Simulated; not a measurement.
# Ag8Hg2P4, PBE: a self-consistent calculation at fixed positions

Program: an electronic-structure code (development build), plane waves with its own PAW datasets. The cell is a slab in vacuum. It was generated, and needn't be a real material.

## Input

Lengths are in Å, energies in eV and positions fractional. Keys for the starting density, mixing and convergence are left out.

```yaml
crystal:
  lattice:
    - [4.878546, 0.0, 0.0]
    - [2.442251, -4.335363, 0.0]
    - [0.0, 0.0, 28.447049]
  atoms:
    - { symbol: Ag, position: [0.383952, 0.317037, 0.028401] }
    - { symbol: Ag, position: [0.073455, 0.005034, 0.307873] }
    - { symbol: Ag, position: [0.418172, 0.306661, 0.20543] }
    - { symbol: Ag, position: [0.024343, 0.011057, 0.484951] }
    - { symbol: Hg, position: [0.714005, 0.723291, 0.248072] }
    - { symbol: Hg, position: [0.369713, 0.300252, 0.534006] }
    - { symbol: P, position: [0.017296, 0.060736, 0.051343] }
    - { symbol: P, position: [0.696078, 0.713201, 0.326247] }
    - { symbol: P, position: [0.672452, 0.703544, 0.179209] }
    - { symbol: P, position: [0.304788, 0.401292, 0.450342] }
    - { symbol: Ag, position: [0.01333, 0.995933, 0.145032] }
    - { symbol: Ag, position: [0.684889, 0.643738, 0.424357] }
    - { symbol: Ag, position: [0.656291, 0.695434, 0.083049] }
    - { symbol: Ag, position: [0.418147, 0.313738, 0.358408] }
kpoints:
  mp_grid: { grid: [4, 4, 1], shift: [0.0, 0.0, 0.0] }
magnetization:
  spin_polarized: false
scf:
  occupations: { method: fermi_dirac, width: 0.015 }
  lower_state_search: "off"
hamiltonian:
  pseudopotentials: { kind: paw }
  xc: pbe
basis:
  ecutwfc: 420
```

## Result

- Free energy: -91365.2418 eV per cell, -6526.0887 eV per atom (its zero depends on the PAW datasets)
- Energy extrapolated to zero smearing: -91365.2363 eV per cell
- Valence electrons: 212
- k-points at the start of the run: 10
- Spin: not polarised

Electrons near each atom are the smooth valence density's integral over a sphere (radii in Å: Ag 1.40, Hg 1.40, P 1.39). The spheres may overlap, only waves up to 11 Å⁻¹ are summed, and the values aren't ionic charges.

| Atom | Electrons |
|---|---|
| Ag 1 | 17.82 |
| Ag 2 | 17.87 |
| Ag 3 | 17.89 |
| Ag 4 | 17.83 |
| Hg 5 | 19.22 |
| Hg 6 | 18.55 |
| P 7 | 4.09 |
| P 8 | 4.54 |
| P 9 | 5.21 |
| P 10 | 4.32 |
| Ag 11 | 17.87 |
| Ag 12 | 17.86 |
| Ag 13 | 17.84 |
| Ag 14 | 17.88 |

Long-wave Fourier components of the smooth valence density, as its integral over the cell times exp(-iG·r), in electrons:

| h k l | d, Å | Re | Im |
|---|---|---|---|
| 0 0 1 | 28.447 | -21.8 | -116 |
| 0 0 2 | 14.223 | 18.0 | -9.71 |
| 0 0 3 | 9.482 | -18.1 | -20.9 |
| 0 0 4 | 7.112 | 23.7 | -16.7 |
| 0 0 5 | 5.689 | -11.8 | -11.3 |
| 0 0 6 | 4.741 | 13.4 | -22.4 |
| 0 1 0 | 4.335 | 5.13 | -13.7 |
| 0 1 1 | 4.286 | 6.59 | 2.37 |
| 0 1 -1 | 4.286 | -9.52 | 16.9 |
| 1 1 0 | 4.253 | -6.20 | 13.0 |
| 1 0 0 | 4.250 | -23.0 | -2.75 |
| 1 1 1 | 4.206 | -8.04 | 0.59 |
| 1 1 -1 | 4.206 | -2.24 | -4.58 |
| 1 0 1 | 4.204 | 6.69 | 17.2 |

This state isn't known to be the ground state.
